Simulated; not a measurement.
# F6KYCs2, PBE: a self-consistent calculation at fixed positions

Program: an electronic-structure code (development build), plane waves with its own PAW datasets. The cell is strained, with displaced atoms. It was generated, and needn't be a real material.

## Input

Lengths are in Å, energies in eV and positions fractional. Keys for the starting density, mixing and convergence are left out.

```yaml
crystal:
  lattice:
    - [-0.013404, 4.664929, 4.654159]
    - [4.647027, -0.021478, 4.662233]
    - [4.655975, 4.681951, -0.030425]
  atoms:
    - { symbol: F, position: [0.765433, 0.244927, 0.170989] }
    - { symbol: F, position: [0.228869, 0.777398, 0.286173] }
    - { symbol: F, position: [0.200461, 0.778946, 0.74211] }
    - { symbol: F, position: [0.746545, 0.197033, 0.796379] }
    - { symbol: F, position: [0.228322, 0.207183, 0.786614] }
    - { symbol: F, position: [0.807098, 0.772636, 0.206609] }
    - { symbol: K, position: [0.484011, 0.493523, 0.49592] }
    - { symbol: "Y", position: [0.989719, 0.000464, 0.981539] }
    - { symbol: Cs, position: [0.222483, 0.261563, 0.266122] }
    - { symbol: Cs, position: [0.773668, 0.7155, 0.753521] }
kpoints:
  mp_grid: { grid: [4, 4, 4], shift: [0.5, 0.0, 0.5] }
magnetization:
  spin_polarized: false
scf:
  occupations: { method: fermi_dirac }
  lower_state_search: "off"
hamiltonian:
  pseudopotentials: { kind: paw }
  xc: pbe
basis:
  ecutwfc: 420
```

## Result

- Free energy: -21593.4154 eV per cell, -2159.3415 eV per atom (its zero depends on the PAW datasets)
- Energy extrapolated to zero smearing: -21593.4154 eV per cell
- Valence electrons: 80
- k-points at the start of the run: 32
- Spin: not polarised

Electrons near each atom are the smooth valence density's integral over a sphere (radii in Å: F 0.96, K 1.40, Y 1.40, Cs 1.40). The spheres may overlap, only waves up to 11 Å⁻¹ are summed, and the values aren't ionic charges.

| Atom | Electrons |
|---|---|
| F 1 | 6.75 |
| F 2 | 6.70 |
| F 3 | 6.72 |
| F 4 | 6.75 |
| F 5 | 6.73 |
| F 6 | 6.78 |
| K 7 | 7.97 |
| Y 8 | 9.58 |
| Cs 9 | 6.69 |
| Cs 10 | 6.70 |

Long-wave Fourier components of the smooth valence density, as its integral over the cell times exp(-iG·r), in electrons:

| h k l | d, Å | Re | Im |
|---|---|---|---|
| 0 0 1 | 5.416 | 7.00 | 1.55 |
| 0 1 0 | 5.402 | 6.69 | -0.07 |
| 1 0 0 | 5.390 | 9.62 | -0.26 |
| 1 1 1 | 5.370 | 3.27 | 0.83 |
| 1 0 1 | 4.684 | 15.6 | 8.79 |
| 1 1 0 | 4.673 | 17.3 | 3.48 |
| 0 1 1 | 4.658 | 17.0 | -2.41 |
| 0 1 -1 | 3.322 | 8.39 | -7.83 |
| 1 0 -1 | 3.307 | 8.80 | 7.61 |
| 1 -1 0 | 3.305 | 7.64 | -3.73 |
| 1 1 2 | 3.301 | 9.81 | 0.51 |
| 2 1 1 | 3.295 | 6.76 | 9.50 |
| 1 2 1 | 3.291 | 7.07 | -0.41 |
| 1 0 2 | 2.829 | 3.22 | 2.79 |

This state isn't known to be the ground state.
